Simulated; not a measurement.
# Ag2F8Au2, r2SCAN: a self-consistent calculation at fixed positions

Program: an electronic-structure code (development build), plane waves with its own PAW datasets. The cell is a known structure type with other elements put in, at an estimated volume, with no exact symmetry. It was generated, and needn't be a real material.

## Input

Lengths are in Å, energies in eV and positions fractional. Keys for the starting density, mixing and convergence are left out.

```yaml
crystal:
  lattice:
    - [0.01784281, 5.92502169, -0.11294771]
    - [5.86563161, 0.01784281, -0.14985602]
    - [3.08169135, 3.07691642, -5.77814888]
  atoms:
    - { symbol: Ag, position: [0.270107, 0.259816, 0.487904] }
    - { symbol: Ag, position: [0.753606, 0.760803, 0.491842] }
    - { symbol: F, position: [0.545748, 0.054807, 0.233717] }
    - { symbol: F, position: [0.046409, 0.212372, 0.225368] }
    - { symbol: F, position: [0.206499, 0.721733, 0.242292] }
    - { symbol: F, position: [0.724708, 0.549118, 0.238771] }
    - { symbol: F, position: [0.947056, 0.779068, 0.764161] }
    - { symbol: F, position: [0.453971, 0.955513, 0.75034] }
    - { symbol: F, position: [0.290931, 0.447717, 0.764263] }
    - { symbol: F, position: [0.784083, 0.292084, 0.763189] }
    - { symbol: Au, position: [0.503602, 0.990826, 0.999693] }
    - { symbol: Au, position: [0.986517, 0.480977, 0.016894] }
kpoints:
  mp_grid: { grid: [4, 4, 3], shift: [0.5, 0.0, 0.5] }
magnetization:
  spin_polarized: false
scf:
  occupations: { method: fermi_dirac }
  lower_state_search: "off"
hamiltonian:
  pseudopotentials: { kind: paw }
  xc: r2scan
basis:
  ecutwfc: 500
```

## Result

- Free energy: -48004.1617 eV per cell, -4000.3468 eV per atom (its zero depends on the PAW datasets)
- Energy extrapolated to zero smearing: -48004.1615 eV per cell
- Valence electrons: 132
- k-points at the start of the run: 24
- Spin: not polarised

Electrons near each atom are the smooth valence density's integral over a sphere (radii in Å: Ag 1.40, F 0.96, Au 1.40). The spheres may overlap, only waves up to 11 Å⁻¹ are summed, and the values aren't ionic charges.

| Atom | Electrons |
|---|---|
| Ag 1 | 17.67 |
| Ag 2 | 17.68 |
| F 3 | 6.67 |
| F 4 | 6.80 |
| F 5 | 6.75 |
| F 6 | 6.74 |
| F 7 | 6.68 |
| F 8 | 6.65 |
| F 9 | 6.67 |
| F 10 | 6.72 |
| Au 11 | 18.15 |
| Au 12 | 18.42 |

Long-wave Fourier components of the smooth valence density, as the integral over the cell of the density times exp(-iG·r), in electrons:

| h k l | d, Å | Re | Im |
|---|---|---|---|
| 0 0 1 | 5.638 | 3.11 | -3.61 |
| 1 0 1 | 5.326 | 1.95 | -0.86 |
| 0 1 1 | 5.310 | -0.63 | -0.85 |
| 1 0 0 | 5.164 | -1.38 | 2.26 |
| 0 1 0 | 5.096 | 0.07 | -1.25 |
| 1 1 1 | 4.175 | -10.4 | -4.66 |
| 1 -1 0 | 4.156 | -10.7 | -0.39 |
| 1 1 2 | 3.460 | -54.9 | 0.91 |
| 1 -1 -1 | 3.360 | -51.8 | 1.91 |
| 1 -1 1 | 3.331 | -52.5 | 2.07 |
| 1 1 0 | 3.260 | -52.4 | 1.00 |
| 0 1 2 | 3.239 | -0.15 | 0.31 |
| 1 0 2 | 3.229 | -1.07 | -1.47 |
| 1 0 -1 | 3.121 | 2.30 | 3.40 |

This state isn't known to be the ground state.
